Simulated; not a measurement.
# K2Au2Sb2, r2SCAN: a self-consistent calculation at fixed positions

Program: an electronic-structure code (development build), plane waves with its own PAW datasets. The cell is a known structure type with other elements put in, then strained and with its atoms displaced. It was generated, and needn't be a real material.

## Input

Lengths are in Å, energies in eV and positions fractional. Keys for the starting density, mixing and convergence are left out.

```yaml
crystal:
  lattice:
    - [4.602849, -0.103121, -0.05497]
    - [-2.39073, 4.135576, 0.112681]
    - [-0.127133, 0.22752, 10.762401]
  atoms:
    - { symbol: K, position: [0.951711, 0.976285, 0.990348] }
    - { symbol: K, position: [0.987495, 0.993425, 0.498277] }
    - { symbol: Au, position: [0.27537, 0.585021, 0.735035] }
    - { symbol: Au, position: [0.664735, 0.333322, 0.264738] }
    - { symbol: Sb, position: [0.411663, 0.66855, 0.258521] }
    - { symbol: Sb, position: [0.611757, 0.281039, 0.717663] }
kpoints:
  mp_grid: { grid: [5, 5, 2], shift: [0.0, 0.0, 0.5] }
magnetization:
  spin_polarized: false
scf:
  occupations: { method: methfessel_paxton, width: 0.0153 }
  lower_state_search: "off"
hamiltonian:
  pseudopotentials: { kind: paw }
  xc: r2scan
basis:
  ecutwfc: 500
```

## Result

- Free energy: -42412.3210 eV per cell, -7068.7202 eV per atom (its zero depends on the PAW datasets)
- Energy extrapolated to zero smearing: -42412.3208 eV per cell
- Valence electrons: 86
- k-points at the start of the run: 25
- Spin: not polarised

Electrons near each atom are the smooth valence density's integral over a sphere (radii in Å: K 1.40, Au 1.40, Sb 1.40). The spheres may overlap, only waves up to 11 Å⁻¹ are summed, and the values aren't ionic charges.

| Atom | Electrons |
|---|---|
| K 1 | 7.80 |
| K 2 | 7.84 |
| Au 3 | 17.89 |
| Au 4 | 17.92 |
| Sb 5 | 13.19 |
| Sb 6 | 13.14 |

Long-wave Fourier components of the smooth valence density, as its integral over the cell times exp(-iG·r), in electrons:

| h k l | d, Å | Re | Im |
|---|---|---|---|
| 0 0 1 | 10.753 | -7.10 | 0.15 |
| 0 0 2 | 5.377 | -41.5 | -2.61 |
| 1 -1 0 | 4.083 | -5.70 | 3.41 |
| 0 1 0 | 4.078 | -14.8 | -5.18 |
| 1 0 0 | 3.933 | -14.8 | 1.77 |
| 1 -1 -1 | 3.869 | 7.70 | 4.52 |
| 0 1 1 | 3.866 | 2.59 | 1.17 |
| 1 -1 1 | 3.767 | -3.48 | -0.63 |
| 0 1 -1 | 3.762 | 2.20 | 4.21 |
| 1 0 1 | 3.695 | 15.7 | 6.55 |
| 1 0 -1 | 3.693 | -10.4 | -5.71 |
| 0 0 3 | 3.584 | 14.6 | 2.52 |
| 1 -1 -2 | 3.317 | 26.4 | -3.79 |
| 0 1 2 | 3.316 | 32.7 | 7.70 |

This state isn't known to be the ground state.
